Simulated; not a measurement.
# CsTeAg5SSe, PBE: a self-consistent calculation at fixed positions

Program: an electronic-structure code (development build), plane waves with its own PAW datasets. The cell is a crystal's, with a point defect. It was generated, and needn't be a real material.

## Input

Lengths are in Å, energies in eV and positions fractional. Keys for the starting density, mixing and convergence are left out.

```yaml
crystal:
  lattice:
    - [4.297003, -0.007453, 0.01221]
    - [-0.007453, 4.334233, -0.024657]
    - [0.031822, -0.064262, 11.321614]
  atoms:
    - { symbol: Cs, position: [0.486392, 0.491506, 0.525195] }
    - { symbol: Te, position: [0.474111, 0.39687, 0.997586] }
    - { symbol: Ag, position: [0.987421, 0.055269, 0.009702] }
    - { symbol: Ag, position: [0.020919, 0.535836, 0.201859] }
    - { symbol: Ag, position: [0.484346, 0.976386, 0.205389] }
    - { symbol: Ag, position: [0.01018, 0.448591, 0.793335] }
    - { symbol: Ag, position: [0.502907, 0.957493, 0.801267] }
    - { symbol: S, position: [0.104124, 0.986698, 0.332767] }
    - { symbol: Se, position: [0.062123, 0.017807, 0.672671] }
kpoints:
  mp_grid: { grid: [4, 4, 2], shift: [0.0, 0.0, 0.5] }
magnetization:
  spin_polarized: true
scf:
  occupations: { method: fermi_dirac, width: 0.0218 }
hamiltonian:
  pseudopotentials: { kind: paw }
  xc: pbe
total_charge: 1
basis:
  ecutwfc: 420
```

## Result

- Free energy: -56986.3107 eV per cell, -6331.8123 eV per atom (its zero depends on the PAW datasets)
- Energy extrapolated to zero smearing: -56986.3077 eV per cell
- Valence electrons: 141
- k-points at the start of the run: 16
- Spin: collinear, with every site's spin moment under 0.01 μB

Electrons near each atom are the smooth valence density's integral over a sphere (radii in Å: Cs 1.40, Te 1.40, Ag 1.40, S 1.32, Se 1.40). The spheres may overlap, only waves up to 11 Å⁻¹ are summed, and the values aren't ionic charges.

| Atom | Electrons |
|---|---|
| Cs 1 | 6.69 |
| Te 2 | 14.07 |
| Ag 3 | 18.05 |
| Ag 4 | 17.96 |
| Ag 5 | 18.15 |
| Ag 6 | 18.10 |
| Ag 7 | 18.05 |
| S 8 | 5.34 |
| Se 9 | 15.17 |

Long-wave Fourier components of the smooth valence density, as its integral over the cell times exp(-iG·r), in electrons:

| h k l | d, Å | Re | Im |
|---|---|---|---|
| 0 0 1 | 11.321 | 36.7 | 9.11 |
| 0 0 2 | 5.660 | -30.0 | -10.9 |
| 0 1 0 | 4.334 | 17.3 | -9.01 |
| 1 0 0 | 4.297 | 13.6 | -12.8 |
| 0 1 -1 | 4.063 | -5.40 | -15.7 |
| 0 1 1 | 4.032 | 9.67 | -3.88 |
| 1 0 1 | 4.025 | 0.45 | 8.21 |
| 1 0 -1 | 4.010 | 0.84 | -4.32 |
| 0 0 3 | 3.774 | -7.37 | -1.12 |
| 0 1 -2 | 3.460 | -8.48 | -8.08 |
| 1 0 2 | 3.432 | -11.5 | -3.46 |
| 0 1 2 | 3.422 | -5.98 | -19.8 |
| 1 0 -2 | 3.413 | -4.61 | 15.0 |
| 1 -1 0 | 3.057 | -13.9 | 4.00 |

This state isn't known to be the ground state.
